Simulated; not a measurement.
# ReSi5, a composed functional: a self-consistent calculation at fixed positions

Program: an electronic-structure code (development build), plane waves with its own PAW datasets. The system is an isolated atom, molecule or cluster in a periodic box.

## Input

Lengths are in Å, energies in eV and positions fractional. Keys for the starting density, mixing and convergence are left out.

```yaml
crystal:
  lattice:
    - [9.97981, 0.0, 0.0]
    - [0.0, 12.00239, 0.0]
    - [0.0, 0.0, 11.173535]
  atoms:
    - { symbol: Re, position: [0.600037061, 0.503556561, 0.440346631] }
    - { symbol: Si, position: [0.384349583, 0.484386712, 0.578099969] }
    - { symbol: Si, position: [0.624001754, 0.557210885, 0.664171532] }
    - { symbol: Si, position: [0.436660392, 0.687362998, 0.445532207] }
    - { symbol: Si, position: [0.555617254, 0.312637002, 0.552878879] }
    - { symbol: Si, position: [0.375998246, 0.428741178, 0.335828468] }
kpoints:
  mp_grid: { grid: [1, 1, 1], shift: [0.0, 0.0, 0.0] }
magnetization:
  spin_polarized: false
scf:
  occupations: { method: methfessel_paxton, width: 0.1594 }
  lower_state_search: "off"
hamiltonian:
  pseudopotentials: { kind: paw }
  xc:
    exchange: { pbe: { weight: 1.0, kappa: 0.732, mu: 0.2242 } }
    correlation: pbesol
total_charge: -1
basis:
  ecutwfc: 420
```

## Result

- Free energy: -14068.2151 eV per cell, -2344.7025 eV per atom (its zero depends on the PAW datasets)
- Energy extrapolated to zero smearing: -14068.1885 eV per cell
- Valence electrons: 36
- k-points at the start of the run: 1
- Spin: not polarised

Electrons near each atom are the smooth valence density's integral over a sphere (radii in Å: Re 1.40, Si 1.40). The spheres may overlap, only waves up to 11 Å⁻¹ are summed, and the values aren't ionic charges.

| Atom | Electrons |
|---|---|
| Re 1 | 13.38 |
| Si 2 | 3.00 |
| Si 3 | 2.86 |
| Si 4 | 2.75 |
| Si 5 | 2.85 |
| Si 6 | 2.80 |

Long-wave Fourier components of the smooth valence density, as its integral over the cell times exp(-iG·r), in electrons:

| h k l | d, Å | Re | Im |
|---|---|---|---|
| 0 1 0 | 12.002 | -28.1 | -0.37 |
| 0 0 1 | 11.174 | -27.6 | -3.43 |
| 1 0 0 | 9.980 | -26.1 | 5.61 |
| 0 1 1 | 8.178 | 21.5 | 3.44 |
| 0 1 -1 | 8.178 | 21.4 | -3.08 |
| 1 1 0 | 7.674 | 20.2 | -5.45 |
| 1 -1 0 | 7.674 | 20.2 | -5.94 |
| 1 0 1 | 7.443 | 19.6 | -2.42 |
| 1 0 -1 | 7.443 | 21.2 | -8.03 |
| 1 1 1 | 6.326 | -17.0 | 2.46 |
| 1 1 -1 | 6.326 | -15.8 | 7.76 |
| 1 -1 1 | 6.326 | -14.5 | 2.62 |
| 1 -1 -1 | 6.326 | -15.3 | 8.15 |
| 0 2 0 | 6.001 | 15.4 | 0.36 |

This state isn't known to be the ground state.
